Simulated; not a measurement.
# Os2Si2Sm, a composed functional: a self-consistent calculation at fixed positions

Program: an electronic-structure code (development build), plane waves with its own PAW datasets. The cell matches entry 1538223 of the Crystallography Open Database, at 0.990 times its volume per atom.

## Input

Lengths are in Å, energies in eV and positions fractional. Keys for the starting density, mixing and convergence are left out.

```yaml
crystal:
  lattice:
    - [0.0, 4.135084, 0.0]
    - [4.135084, 0.0, 0.0]
    - [2.067542, 2.067542, -4.889644]
  atoms:
    - { symbol: Os, position: [0.75, 0.25, 0.5] }
    - { symbol: Os, position: [0.25, 0.75, 0.5] }
    - { symbol: Si, position: [0.375, 0.375, 0.25] }
    - { symbol: Si, position: [0.625, 0.625, 0.75] }
    - { symbol: Sm, position: [0.0, 0.0, 0.0] }
kpoints:
  mp_grid: { grid: [5, 5, 4], shift: [0.0, 0.0, 0.0] }
magnetization:
  spin_polarized: false
scf:
  occupations: { method: fermi_dirac }
  lower_state_search: standard
hamiltonian:
  pseudopotentials: { kind: paw }
  xc: { exchange: r2scan, correlation: pbesol }
basis:
  ecutwfc: 500
```

## Result

- Free energy: -32371.4574 eV per cell, -6474.2915 eV per atom (its zero depends on the PAW datasets)
- Energy extrapolated to zero smearing: -32371.3645 eV per cell
- Valence electrons: 56
- k-points at the start of the run: 51 (the crystal's symmetry wasn't imposed)
- Spin: not polarised

Electrons near each atom are the smooth valence density's integral over a sphere (radii in Å: Os 1.40, Si 1.40, Sm 1.40). The spheres may overlap, only waves up to 11 Å⁻¹ are summed, and the values aren't ionic charges.

| Atom | Electrons |
|---|---|
| Os 1 | 15.17 |
| Os 2 | 15.17 |
| Si 3 | 4.15 |
| Si 4 | 4.15 |
| Sm 5 | 13.74 |

Long-wave Fourier components of the smooth valence density, as its integral over the cell times exp(-iG·r), in electrons:

| h k l | d, Å | Re | Im |
|---|---|---|---|
| 0 0 1 | 4.890 | -13.5 | 0.00 |
| 0 1 0 | 3.809 | 7.98 | 0.00 |
| 0 1 1 | 3.809 | 7.98 | 0.00 |
| 1 0 0 | 3.809 | 7.96 | 0.00 |
| 1 0 1 | 3.809 | 7.96 | 0.00 |
| 1 1 1 | 2.924 | -7.32 | 0.00 |
| 1 -1 0 | 2.924 | -7.31 | 0.00 |
| 0 1 2 | 2.560 | 8.20 | 0.00 |
| 0 1 -1 | 2.560 | 8.20 | 0.00 |
| 1 0 2 | 2.560 | 8.20 | 0.00 |
| 1 0 -1 | 2.560 | 8.20 | 0.00 |
| 1 1 0 | 2.510 | 21.8 | 0.00 |
| 1 1 2 | 2.510 | 21.8 | 0.00 |
| 1 -1 1 | 2.510 | 21.8 | 0.00 |

This state isn't known to be the ground state.
